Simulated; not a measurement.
# S6Tl6B2, PBE: a self-consistent calculation at fixed positions

Program: an electronic-structure code (development build), plane waves with its own PAW datasets. The cell matches entry 1511323 of the Crystallography Open Database, at 1.018 times its volume per atom.

## Input

Lengths are in Å, energies in eV and positions fractional. Keys for the starting density, mixing and convergence are left out.

```yaml
crystal:
  lattice:
    - [5.476337, 0.0, 0.0]
    - [0.0, 9.756611, 0.0]
    - [-0.95172, 0.0, 6.662098]
  atoms:
    - { symbol: S, position: [0.6772, 0.25, 0.4384] }
    - { symbol: S, position: [0.3228, 0.75, 0.5616] }
    - { symbol: Tl, position: [0.7298, 0.5553, 0.329] }
    - { symbol: Tl, position: [0.2702, 0.0553, 0.671] }
    - { symbol: Tl, position: [0.2702, 0.4447, 0.671] }
    - { symbol: Tl, position: [0.7298, 0.9447, 0.329] }
    - { symbol: B, position: [0.396, 0.25, 0.254] }
    - { symbol: B, position: [0.604, 0.75, 0.746] }
    - { symbol: S, position: [0.2461, 0.0858, 0.1722] }
    - { symbol: S, position: [0.7539, 0.5858, 0.8278] }
    - { symbol: S, position: [0.7539, 0.9142, 0.8278] }
    - { symbol: S, position: [0.2461, 0.4142, 0.1722] }
    - { symbol: Tl, position: [0.8232, 0.25, 0.9746] }
    - { symbol: Tl, position: [0.1768, 0.75, 0.0254] }
kpoints:
  mp_grid: { grid: [4, 2, 3], shift: [0.5, 0.5, 0.0] }
magnetization:
  spin_polarized: false
scf:
  occupations: { method: fermi_dirac }
  lower_state_search: "off"
hamiltonian:
  pseudopotentials: { kind: paw }
  xc: pbe
basis:
  ecutwfc: 420
```

## Result

- Free energy: -74394.9593 eV per cell, -5313.9257 eV per atom (its zero depends on the PAW datasets)
- Energy extrapolated to zero smearing: -74394.9592 eV per cell
- Valence electrons: 120
- k-points at the start of the run: 6
- Spin: not polarised

Electrons near each atom are the smooth valence density's integral over a sphere (radii in Å: S 1.32, Tl 1.40, B 1.15). The spheres may overlap, only waves up to 11 Å⁻¹ are summed, and the values aren't ionic charges.

| Atom | Electrons |
|---|---|
| S 1 | 5.40 |
| S 2 | 5.40 |
| Tl 3 | 11.15 |
| Tl 4 | 11.15 |
| Tl 5 | 11.15 |
| Tl 6 | 11.15 |
| B 7 | 3.21 |
| B 8 | 3.21 |
| S 9 | 5.41 |
| S 10 | 5.41 |
| S 11 | 5.41 |
| S 12 | 5.41 |
| Tl 13 | 11.16 |
| Tl 14 | 11.16 |

Long-wave Fourier components of the smooth valence density, as the integral over the cell of the density times exp(-iG·r), in electrons:

| h k l | d, Å | Re | Im |
|---|---|---|---|
| 0 0 1 | 6.662 | 0.75 | 0.00 |
| 0 1 1 | 5.502 | -1.01 | 0.00 |
| 0 1 -1 | 5.502 | 1.01 | 0.00 |
| 1 0 0 | 5.421 | -3.40 | 0.00 |
| 0 2 0 | 4.878 | 5.89 | 0.00 |
| 1 1 0 | 4.739 | 0.58 | 0.00 |
| 1 -1 0 | 4.739 | -0.58 | 0.00 |
| 1 0 -1 | 4.530 | -1.53 | 0.00 |
| 1 1 -1 | 4.109 | 7.43 | 0.00 |
| 1 -1 -1 | 4.109 | -7.43 | 0.00 |
| 1 0 1 | 3.941 | 28.0 | 0.00 |
| 0 2 1 | 3.936 | -19.5 | 0.00 |
| 0 2 -1 | 3.936 | -19.5 | 0.00 |
| 1 1 1 | 3.654 | 14.2 | 0.00 |

This state isn't known to be the ground state.
